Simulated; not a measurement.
# InTlS2, r2SCAN: a self-consistent calculation at fixed positions

Program: an electronic-structure code (development build), plane waves with its own PAW datasets. The cell matches entry 7222900 of the Crystallography Open Database, at 0.993 times its volume per atom.

## Input

Lengths are in Å, energies in eV and positions fractional. Keys for the starting density, mixing and convergence are left out.

```yaml
crystal:
  lattice:
    - [0.0, -1.965409, 3.262798]
    - [0.940825, -1.725602, -3.262798]
    - [7.710616, 0.0, 0.0]
  atoms:
    - { symbol: In, position: [0.5, 0.0, 0.5] }
    - { symbol: Tl, position: [0.0, 0.0, 0.0] }
    - { symbol: S, position: [0.77, 0.54, 0.69] }
    - { symbol: S, position: [0.23, 0.46, 0.31] }
kpoints:
  mp_grid: { grid: [6, 6, 3], shift: [0.0, 0.0, 0.0] }
magnetization:
  spin_polarized: false
scf:
  occupations: { method: fermi_dirac, width: 0.067 }
  lower_state_search: "off"
hamiltonian:
  pseudopotentials: { kind: paw }
  xc: r2scan
basis:
  ecutwfc: 500
```

## Result

- Free energy: -18884.7852 eV per cell, -4721.1963 eV per atom (its zero depends on the PAW datasets)
- Energy extrapolated to zero smearing: -18884.7852 eV per cell
- Valence electrons: 38
- k-points at the start of the run: 34
- Spin: not polarised

Electrons near each atom are the smooth valence density's integral over a sphere (radii in Å: In 1.40, Tl 1.40, S 1.32). The spheres may overlap, only waves up to 11 Å⁻¹ are summed, and the values aren't ionic charges.

| Atom | Electrons |
|---|---|
| In 1 | 11.42 |
| Tl 2 | 11.18 |
| S 3 | 5.38 |
| S 4 | 5.38 |

Long-wave Fourier components of the smooth valence density, as the integral over the cell of the density times exp(-iG·r), in electrons:

| h k l | d, Å | Re | Im |
|---|---|---|---|
| 0 0 1 | 7.390 | -4.04 | 0.00 |
| 0 0 2 | 3.695 | 11.9 | 0.00 |
| 1 0 0 | 3.263 | 0.27 | 0.00 |
| 0 1 1 | 3.263 | 0.27 | 0.00 |
| 1 -1 0 | 3.263 | 0.27 | 0.00 |
| 1 0 1 | 3.162 | 9.53 | 0.00 |
| 1 -1 -1 | 3.162 | 9.53 | 0.00 |
| 0 1 0 | 3.162 | 9.53 | 0.00 |
| 1 0 -1 | 2.835 | 17.9 | 0.00 |
| 1 -1 1 | 2.835 | 17.9 | 0.00 |
| 0 1 2 | 2.835 | 17.9 | 0.00 |
| 1 0 2 | 2.647 | 1.75 | 0.00 |
| 1 -1 -2 | 2.647 | 1.75 | 0.00 |
| 0 1 -1 | 2.647 | 1.75 | 0.00 |

This state isn't known to be the ground state.
